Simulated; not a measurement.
# Rb2O2Fe, PBE with spin-orbit coupling: a self-consistent calculation at fixed positions

Program: an electronic-structure code (development build), plane waves with its own PAW datasets. The cell is a known structure type with other elements put in, at an estimated volume. It was generated, and needn't be a real material.

## Input

Lengths are in Å, energies in eV and positions fractional. Keys for the starting density, mixing and convergence are left out.

```yaml
crystal:
  lattice:
    - [0.0, 4.217457, 0.0]
    - [4.217457, 0.0, 0.0]
    - [2.108729, 2.108729, -6.654188]
  atoms:
    - { symbol: Rb, position: [0.3451, 0.3451, 0.3098] }
    - { symbol: Rb, position: [0.6549, 0.6549, 0.6902] }
    - { symbol: O, position: [0.1273, 0.1273, 0.7454] }
    - { symbol: O, position: [0.8727, 0.8727, 0.2546] }
    - { symbol: Fe, position: [0.0, 0.0, 0.0], spin: 4, spin_axis: [0.0, 1.0, 0.0] }
kpoints:
  mp_grid: { grid: [5, 5, 3], shift: [0.0, 0.0, 0.5] }
magnetization:
  noncollinear: true
  spin_orbit: true
scf:
  occupations: { method: fermi_dirac, width: 0.0738 }
hamiltonian:
  pseudopotentials: { kind: paw_fr }
  xc: pbe
basis:
  ecutwfc: 420
```

## Result

- Free energy: -12151.8041 eV per cell, -2430.3608 eV per atom (its zero depends on the PAW datasets)
- Energy extrapolated to zero smearing: -12151.7762 eV per cell
- Valence electrons: 46
- k-points at the start of the run: 38
- Spin: spinor wavefunctions
- Total spin moment of the cell: about (0.0, 0.0, 3.6) μB

Electrons near each atom are the smooth valence density's integral over a sphere (radii in Å: Rb 1.40, O 0.95, Fe 1.40). The spheres may overlap, only waves up to 11 Å⁻¹ are summed, and the values aren't ionic charges. The spin moments are the program's own, under a smooth weight round each atom that overlaps its neighbours', so an atom can show some of a neighbour's spin and they needn't add up to the total.

| Atom | Electrons | Spin moment (x, y, z), μB |
|---|---|---|
| Rb 1 | 7.47 | 0.00, 0.00, 0.00 |
| Rb 2 | 7.47 | 0.00, 0.00, 0.00 |
| O 3 | 5.66 | 0.00, 0.00, 0.49 |
| O 4 | 5.66 | 0.00, 0.00, 0.49 |
| Fe 5 | 16.66 | -0.01, 0.02, 2.92 |

Long-wave Fourier components of the smooth valence density, as its integral over the cell times exp(-iG·r), in electrons:

| h k l | d, Å | Re | Im |
|---|---|---|---|
| 0 0 1 | 6.654 | 8.92 | 0.00 |
| 0 1 0 | 4.020 | 13.9 | 0.00 |
| 0 1 1 | 4.020 | 13.9 | 0.00 |
| 1 0 0 | 4.020 | 13.9 | 0.00 |
| 1 0 1 | 4.020 | 13.9 | 0.00 |
| 0 0 2 | 3.327 | -4.80 | 0.00 |
| 0 1 2 | 3.057 | 13.0 | 0.00 |
| 0 1 -1 | 3.057 | 13.0 | 0.00 |
| 1 0 2 | 3.057 | 13.0 | 0.00 |
| 1 0 -1 | 3.057 | 13.0 | 0.00 |
| 1 1 1 | 2.982 | 28.5 | 0.00 |
| 1 -1 0 | 2.982 | 28.5 | 0.00 |
| 1 1 0 | 2.721 | 7.62 | 0.00 |
| 1 1 2 | 2.721 | 7.62 | 0.00 |

This state isn't known to be the ground state.
